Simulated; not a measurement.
# AlO2Cu, HSE06: a self-consistent calculation at fixed positions

Program: an electronic-structure code (development build), plane waves with its own PAW datasets. The cell matches entry 1537362 of the Crystallography Open Database, at 1.000 times its volume per atom.

## Input

Lengths are in Å, energies in eV and positions fractional. Keys for the starting density, mixing and convergence are left out.

```yaml
crystal:
  lattice:
    - [5.89607625, 0.0, 0.0]
    - [5.20108726, 2.77712591, 0.0]
    - [5.20108726, 1.30159683, 2.45321173]
  atoms:
    - { symbol: Al, position: [0.5, 0.5, 0.5] }
    - { symbol: O, position: [0.12, 0.12, 0.12] }
    - { symbol: O, position: [0.88, 0.88, 0.88] }
    - { symbol: Cu, position: [0.0, 0.0, 0.0], spin: 1.0 }
kpoints:
  mp_grid: { grid: [4, 4, 4], shift: [0, 0, 0] }
magnetization:
  spin_polarized: true
scf:
  occupations: { method: fermi_dirac }
hamiltonian:
  pseudopotentials: { kind: paw }
  xc: hse06
basis:
  ecutwfc: 420
```

## Result

The hybrid ran on the mesh above. Its free energy and density were then corrected to a 7×7×7 mesh, by adding the change that a PBE run showed between the two meshes.

- Free energy: -8299.1964 eV per cell, -2074.7991 eV per atom (its zero depends on the PAW datasets)
- Valence electrons: 34
- k-points at the start of the run: 13
- Spin: collinear, with every site's spin moment under 0.01 μB

Electrons near each atom are the smooth valence density's integral over a sphere (radii in Å: Al 1.40, O 0.95, Cu 1.40). The spheres may overlap, only waves up to 11 Å⁻¹ are summed, and the values aren't ionic charges.

| Atom | Electrons |
|---|---|
| Al 1 | 4.82 |
| O 2 | 5.94 |
| O 3 | 5.94 |
| Cu 4 | 18.39 |

Long-wave Fourier components of the smooth valence density, as its integral over the cell times exp(-iG·r), in electrons:

| h k l | d, Å | Re | Im |
|---|---|---|---|
| 1 1 1 | 5.660 | 8.42 | 0.00 |
| 2 2 2 | 2.830 | 13.0 | 0.00 |
| 0 1 0 | 2.453 | 18.7 | 0.00 |
| 1 0 0 | 2.453 | 18.7 | 0.00 |
| 0 0 1 | 2.453 | 18.7 | 0.00 |
| 1 0 1 | 2.380 | 13.5 | 0.00 |
| 0 1 1 | 2.380 | 13.5 | 0.00 |
| 1 1 0 | 2.380 | 13.5 | 0.00 |
| 1 1 2 | 2.141 | 5.36 | 0.00 |
| 1 2 1 | 2.141 | 5.36 | 0.00 |
| 2 1 1 | 2.141 | 5.36 | 0.00 |
| 2 1 2 | 2.002 | 6.56 | 0.00 |
| 1 2 2 | 2.002 | 6.56 | 0.00 |
| 2 2 1 | 2.002 | 6.56 | 0.00 |

This state isn't known to be the ground state.
